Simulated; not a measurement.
# Pt6S5Cs4, r2SCAN: a self-consistent calculation at fixed positions

Program: an electronic-structure code (development build), plane waves with its own PAW datasets. The cell is a slab in vacuum. It was generated, and needn't be a real material.

## Input

Lengths are in Å, energies in eV and positions fractional. Keys for the starting density, mixing and convergence are left out.

```yaml
crystal:
  lattice:
    - [5.214065, 0.0, 0.0]
    - [-0.289186, 10.278847, 0.0]
    - [0.0, 0.0, 18.522459]
  atoms:
    - { symbol: Pt, position: [0.073246, 0.689179, 0.020793] }
    - { symbol: Pt, position: [0.073014, 0.109155, 0.321345] }
    - { symbol: Pt, position: [0.081856, 0.424278, 0.378215] }
    - { symbol: Pt, position: [0.082383, 0.433789, 0.101941] }
    - { symbol: Pt, position: [0.082027, 0.678578, 0.459804] }
    - { symbol: Pt, position: [0.070344, 0.113234, 0.158722] }
    - { symbol: S, position: [0.304828, 0.62042, 0.121303] }
    - { symbol: S, position: [0.306599, 0.995407, 0.237835] }
    - { symbol: S, position: [0.314402, 0.614502, 0.356605] }
    - { symbol: Cs, position: [0.842197, 0.745734, 0.243088] }
    - { symbol: Cs, position: [0.546403, 0.947139, 0.048719] }
    - { symbol: Cs, position: [0.559555, 0.939266, 0.431877] }
    - { symbol: Cs, position: [0.553466, 0.345241, 0.240274] }
    - { symbol: S, position: [0.849011, 0.250104, 0.081588] }
    - { symbol: S, position: [0.856611, 0.238745, 0.398106] }
kpoints:
  mp_grid: { grid: [4, 2, 1], shift: [0.5, 0.0, 0.0] }
magnetization:
  spin_polarized: false
scf:
  occupations: { method: fermi_dirac }
  lower_state_search: "off"
hamiltonian:
  pseudopotentials: { kind: paw }
  xc: r2scan
basis:
  ecutwfc: 500
```

## Result

- Free energy: -102494.5159 eV per cell, -6832.9677 eV per atom (its zero depends on the PAW datasets)
- Energy extrapolated to zero smearing: -102494.2978 eV per cell
- Valence electrons: 174
- k-points at the start of the run: 4
- Spin: not polarised

Electrons near each atom are the smooth valence density's integral over a sphere (radii in Å: Pt 1.40, S 1.32, Cs 1.40). The spheres may overlap, only waves up to 11 Å⁻¹ are summed, and the values aren't ionic charges.

| Atom | Electrons |
|---|---|
| Pt 1 | 16.78 |
| Pt 2 | 16.97 |
| Pt 3 | 16.94 |
| Pt 4 | 16.98 |
| Pt 5 | 16.76 |
| Pt 6 | 16.94 |
| S 7 | 5.38 |
| S 8 | 5.43 |
| S 9 | 5.32 |
| Cs 10 | 6.68 |
| Cs 11 | 6.67 |
| Cs 12 | 6.67 |
| Cs 13 | 6.69 |
| S 14 | 5.41 |
| S 15 | 5.46 |

Long-wave Fourier components of the smooth valence density, as its integral over the cell times exp(-iG·r), in electrons:

| h k l | d, Å | Re | Im |
|---|---|---|---|
| 0 0 1 | 18.523 | 6.54 | -105 |
| 0 1 0 | 10.279 | -10.9 | -2.21 |
| 0 0 2 | 9.261 | 13.3 | 1.70 |
| 0 1 1 | 8.988 | -19.1 | -1.31 |
| 0 1 -1 | 8.988 | 20.2 | 0.10 |
| 0 1 2 | 6.880 | -24.3 | 31.1 |
| 0 1 -2 | 6.880 | -16.9 | 35.8 |
| 0 0 3 | 6.174 | 10.1 | -52.1 |
| 0 1 3 | 5.293 | -1.85 | 26.1 |
| 0 1 -3 | 5.293 | -5.92 | -24.7 |
| 1 0 0 | 5.212 | 66.9 | -37.0 |
| 0 2 0 | 5.139 | 0.94 | -24.9 |
| 1 0 1 | 5.017 | -19.2 | -39.0 |
| 1 0 -1 | 5.017 | 24.3 | 36.7 |

This state isn't known to be the ground state.
